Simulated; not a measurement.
# Si2Ni2Y, HSE06: a self-consistent calculation at fixed positions

Program: an electronic-structure code (development build), plane waves with its own PAW datasets. The cell matches entry 1537760 of the Crystallography Open Database, at 1.034 times its volume per atom.

## Input

Lengths are in Å, energies in eV and positions fractional. Keys for the starting density, mixing and convergence are left out.

```yaml
crystal:
  lattice:
    - [0.0, 4.002916, 0.0]
    - [4.002916, 0.0, 0.0]
    - [2.001458, 2.001458, -4.827968]
  atoms:
    - { symbol: Si, position: [0.37, 0.37, 0.26], spin: 0.0 }
    - { symbol: Si, position: [0.63, 0.63, 0.74], spin: 0.0 }
    - { symbol: Ni, position: [0.75, 0.25, 0.5], spin: 2.0 }
    - { symbol: Ni, position: [0.25, 0.75, 0.5], spin: 2.0 }
    - { symbol: "Y", position: [0.0, 0.0, 0.0], spin: 0.0 }
kpoints:
  mp_grid: { grid: [5, 5, 4], shift: [0, 0, 0] }
magnetization:
  spin_polarized: true
scf:
  occupations: { method: gaussian, width: 0.0143 }
hamiltonian:
  pseudopotentials: { kind: paw }
  xc: hse06
basis:
  ecutwfc: 420
```

## Result

- Free energy: -16803.4411 eV per cell, -3360.6882 eV per atom (its zero depends on the PAW datasets)
- Energy extrapolated to zero smearing: -16803.4411 eV per cell
- Valence electrons: 55
- k-points at the start of the run: 33
- Spin: collinear
- Total spin moment of the cell: about 1.7 μB

Electrons near each atom are the smooth valence density's integral over a sphere (radii in Å: Si 1.40, Ni 1.38, Y 1.40). The spheres may overlap, only waves up to 11 Å⁻¹ are summed, and the values aren't ionic charges. The spin moments are the program's own, from other spheres that don't overlap.

| Atom | Electrons | Spin moment, μB |
|---|---|---|
| Si 1 | 3.67 | 0.04 |
| Si 2 | 3.67 | 0.04 |
| Ni 3 | 17.94 | 0.76 |
| Ni 4 | 17.94 | 0.76 |
| Y 5 | 8.85 | 0.08 |

Long-wave Fourier components of the smooth valence density, as its integral over the cell times exp(-iG·r), in electrons:

| h k l | d, Å | Re | Im |
|---|---|---|---|
| 0 0 1 | 4.828 | -24.5 | 0.00 |
| 0 1 0 | 3.698 | 4.07 | 0.00 |
| 0 1 1 | 3.698 | 4.07 | 0.00 |
| 1 0 0 | 3.698 | 4.07 | 0.00 |
| 1 0 1 | 3.698 | 4.07 | 0.00 |
| 1 1 1 | 2.830 | -20.0 | 0.00 |
| 1 -1 0 | 2.830 | -20.0 | 0.00 |
| 0 1 2 | 2.508 | 4.94 | 0.00 |
| 0 1 -1 | 2.508 | 4.94 | 0.00 |
| 1 0 2 | 2.508 | 4.94 | 0.00 |
| 1 0 -1 | 2.508 | 4.94 | 0.00 |
| 1 1 0 | 2.442 | 28.2 | 0.00 |
| 1 1 2 | 2.442 | 28.2 | 0.00 |
| 1 -1 1 | 2.442 | 28.2 | 0.00 |

This state isn't known to be the ground state.
